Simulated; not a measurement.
# Rh2As, a composed functional: a self-consistent calculation at fixed positions

Program: an electronic-structure code (development build), plane waves with its own PAW datasets. The cell is a known structure type with other elements put in, at an estimated volume. It was generated, and needn't be a real material.

## Input

Lengths are in Å, energies in eV and positions fractional. Keys for the starting density, mixing and convergence are left out.

```yaml
crystal:
  lattice:
    - [0.0, 2.86034614, 2.86034614]
    - [2.86034614, 0.0, 2.86034614]
    - [2.86034614, 2.86034614, 0.0]
  atoms:
    - { symbol: Rh, position: [0.25, 0.25, 0.25] }
    - { symbol: Rh, position: [0.75, 0.75, 0.75] }
    - { symbol: As, position: [0.0, 0.0, 0.0] }
kpoints:
  mp_grid: { grid: [5, 5, 5], shift: [0.0, 0.0, 0.0] }
magnetization:
  spin_polarized: false
scf:
  occupations: { method: fermi_dirac }
  lower_state_search: "off"
hamiltonian:
  pseudopotentials: { kind: paw }
  xc: { exchange: pbe, correlation: pbe }
basis:
  ecutwfc: 420
```

## Result

- Free energy: -17663.2646 eV per cell, -5887.7549 eV per atom (its zero depends on the PAW datasets)
- Energy extrapolated to zero smearing: -17663.2412 eV per cell
- Valence electrons: 49
- k-points at the start of the run: 10
- Spin: not polarised

Electrons near each atom are the smooth valence density's integral over a sphere (radii in Å: Rh 1.40, As 1.40). The spheres may overlap, only waves up to 11 Å⁻¹ are summed, and the values aren't ionic charges.

| Atom | Electrons |
|---|---|
| Rh 1 | 16.43 |
| Rh 2 | 16.43 |
| As 3 | 14.72 |

Long-wave Fourier components of the smooth valence density, as its integral over the cell times exp(-iG·r), in electrons:

| h k l | d, Å | Re | Im |
|---|---|---|---|
| 0 0 1 | 3.303 | 10.6 | 0.00 |
| 0 1 0 | 3.303 | 10.6 | 0.00 |
| 1 0 0 | 3.303 | 10.6 | 0.00 |
| 1 1 1 | 3.303 | 10.6 | 0.00 |
| 0 1 1 | 2.860 | -10.8 | 0.00 |
| 1 0 1 | 2.860 | -10.8 | 0.00 |
| 1 1 0 | 2.860 | -10.8 | 0.00 |
| 0 1 -1 | 2.023 | 20.8 | 0.00 |
| 1 0 -1 | 2.023 | 20.8 | 0.00 |
| 1 1 2 | 2.023 | 20.8 | 0.00 |
| 1 2 1 | 2.023 | 20.8 | 0.00 |
| 1 -1 0 | 2.023 | 20.8 | 0.00 |
| 2 1 1 | 2.023 | 20.8 | 0.00 |
| 0 1 2 | 1.725 | 5.99 | 0.00 |

This state isn't known to be the ground state.
